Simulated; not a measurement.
# Bi5Ba, a composed functional: a self-consistent calculation at fixed positions

Program: an electronic-structure code (development build), plane waves with its own PAW datasets. The cell is a crystal's, with a point defect. It was generated, and needn't be a real material.

## Input

Lengths are in Å, energies in eV and positions fractional. Keys for the starting density, mixing and convergence are left out.

```yaml
crystal:
  lattice:
    - [6.520263, 0.047724, 0.022957]
    - [-3.218801, 5.716227, -0.004487]
    - [0.018245, 0.006416, 5.336994]
  atoms:
    - { symbol: Bi, position: [0.999385, 0.977281, 0.9758] }
    - { symbol: Bi, position: [0.337853, 0.661825, 0.957265] }
    - { symbol: Ba, position: [0.681625, 0.339918, 0.974655] }
    - { symbol: Bi, position: [0.521061, 0.985372, 0.505691] }
    - { symbol: Bi, position: [0.517952, 0.517223, 0.447417] }
    - { symbol: Bi, position: [0.030988, 0.521165, 0.505016] }
kpoints:
  mp_grid: { grid: [3, 3, 4], shift: [0.0, 0.0, 0.5] }
magnetization:
  spin_polarized: false
scf:
  occupations: { method: fermi_dirac }
  lower_state_search: "off"
hamiltonian:
  pseudopotentials: { kind: paw }
  xc: { exchange: { rpw86: 0.57, rpbe: 0.43 }, correlation: lda }
basis:
  ecutwfc: 420
```

## Result

- Free energy: -68798.9280 eV per cell, -11466.4880 eV per atom (its zero depends on the PAW datasets)
- Energy extrapolated to zero smearing: -68798.8474 eV per cell
- Valence electrons: 85
- k-points at the start of the run: 18
- Spin: not polarised

Electrons near each atom are the smooth valence density's integral over a sphere (radii in Å: Bi 1.40, Ba 1.40). The spheres may overlap, only waves up to 11 Å⁻¹ are summed, and the values aren't ionic charges.

| Atom | Electrons |
|---|---|
| Bi 1 | 12.81 |
| Bi 2 | 12.87 |
| Ba 3 | 7.53 |
| Bi 4 | 12.95 |
| Bi 5 | 12.95 |
| Bi 6 | 12.95 |

Long-wave Fourier components of the smooth valence density, as its integral over the cell times exp(-iG·r), in electrons:

| h k l | d, Å | Re | Im |
|---|---|---|---|
| 0 1 0 | 5.740 | -10.2 | 10.3 |
| 1 0 0 | 5.705 | -9.34 | -3.28 |
| 1 -1 0 | 5.634 | -9.00 | 6.67 |
| 0 0 1 | 5.337 | -5.04 | 3.00 |
| 0 1 1 | 3.913 | 9.95 | 5.08 |
| 1 0 1 | 3.911 | 14.2 | -1.08 |
| 0 1 -1 | 3.904 | 12.9 | -0.83 |
| 1 -1 1 | 3.884 | 11.4 | -3.79 |
| 1 0 -1 | 3.883 | 10.4 | -7.04 |
| 1 -1 -1 | 3.865 | 14.6 | 4.28 |
| 1 1 0 | 3.321 | 12.9 | 1.99 |
| 1 -2 0 | 3.279 | 12.6 | -0.77 |
| 2 -1 0 | 3.260 | 12.1 | -2.29 |
| 0 2 0 | 2.870 | 24.5 | -3.99 |

This state isn't known to be the ground state.
